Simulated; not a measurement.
# EuAg2Si2, PBE: a self-consistent calculation at fixed positions

Program: an electronic-structure code (development build), plane waves with its own PAW datasets. The cell is a known structure type with other elements put in, at an estimated volume. It was generated, and needn't be a real material.

## Input

Lengths are in Å, energies in eV and positions fractional. Keys for the starting density, mixing and convergence are left out.

```yaml
crystal:
  lattice:
    - [0.0, 4.256914, 0.0]
    - [4.256914, 0.0, 0.0]
    - [2.128457, 2.128457, -5.367632]
  atoms:
    - { symbol: Eu, position: [0.0, 0.0, 0.0] }
    - { symbol: Ag, position: [0.75, 0.25, 0.5] }
    - { symbol: Ag, position: [0.25, 0.75, 0.5] }
    - { symbol: Si, position: [0.378, 0.378, 0.244] }
    - { symbol: Si, position: [0.622, 0.622, 0.756] }
kpoints:
  mp_grid: { grid: [5, 5, 4], shift: [0.5, 0.5, 0.0] }
magnetization:
  spin_polarized: false
scf:
  occupations: { method: cold, width: 0.1202 }
  lower_state_search: "off"
hamiltonian:
  pseudopotentials: { kind: paw }
  xc: pbe
basis:
  ecutwfc: 420
```

## Result

- Free energy: -25213.8079 eV per cell, -5042.7616 eV per atom (its zero depends on the PAW datasets)
- Energy extrapolated to zero smearing: -25213.7950 eV per cell
- Valence electrons: 63
- k-points at the start of the run: 33
- Spin: not polarised

Electrons near each atom are the smooth valence density's integral over a sphere (radii in Å: Eu 1.40, Ag 1.40, Si 1.40). The spheres may overlap, only waves up to 11 Å⁻¹ are summed, and the values aren't ionic charges.

| Atom | Electrons |
|---|---|
| Eu 1 | 14.68 |
| Ag 2 | 18.30 |
| Ag 3 | 18.30 |
| Si 4 | 3.39 |
| Si 5 | 3.39 |

Long-wave Fourier components of the smooth valence density, as the integral over the cell of the density times exp(-iG·r), in electrons:

| h k l | d, Å | Re | Im |
|---|---|---|---|
| 0 0 1 | 5.368 | -19.0 | 0.00 |
| 0 1 0 | 3.957 | 9.00 | 0.00 |
| 0 1 1 | 3.957 | 9.00 | 0.00 |
| 1 0 0 | 3.957 | 9.00 | 0.00 |
| 1 0 1 | 3.957 | 9.00 | 0.00 |
| 1 1 1 | 3.010 | -13.6 | 0.00 |
| 1 -1 0 | 3.010 | -13.6 | 0.00 |
| 0 1 2 | 2.739 | 9.84 | 0.00 |
| 0 1 -1 | 2.739 | 9.84 | 0.00 |
| 1 0 2 | 2.739 | 9.84 | 0.00 |
| 1 0 -1 | 2.739 | 9.84 | 0.00 |
| 0 0 2 | 2.684 | 30.1 | 0.00 |
| 1 1 0 | 2.625 | 31.0 | 0.00 |
| 1 1 2 | 2.625 | 31.0 | 0.00 |

A later search on this cell and these settings reached a state 5.1 meV per atom lower, so the state above isn't the ground state. Spin polarisation was switched off, and a magnetic state may lie much lower.
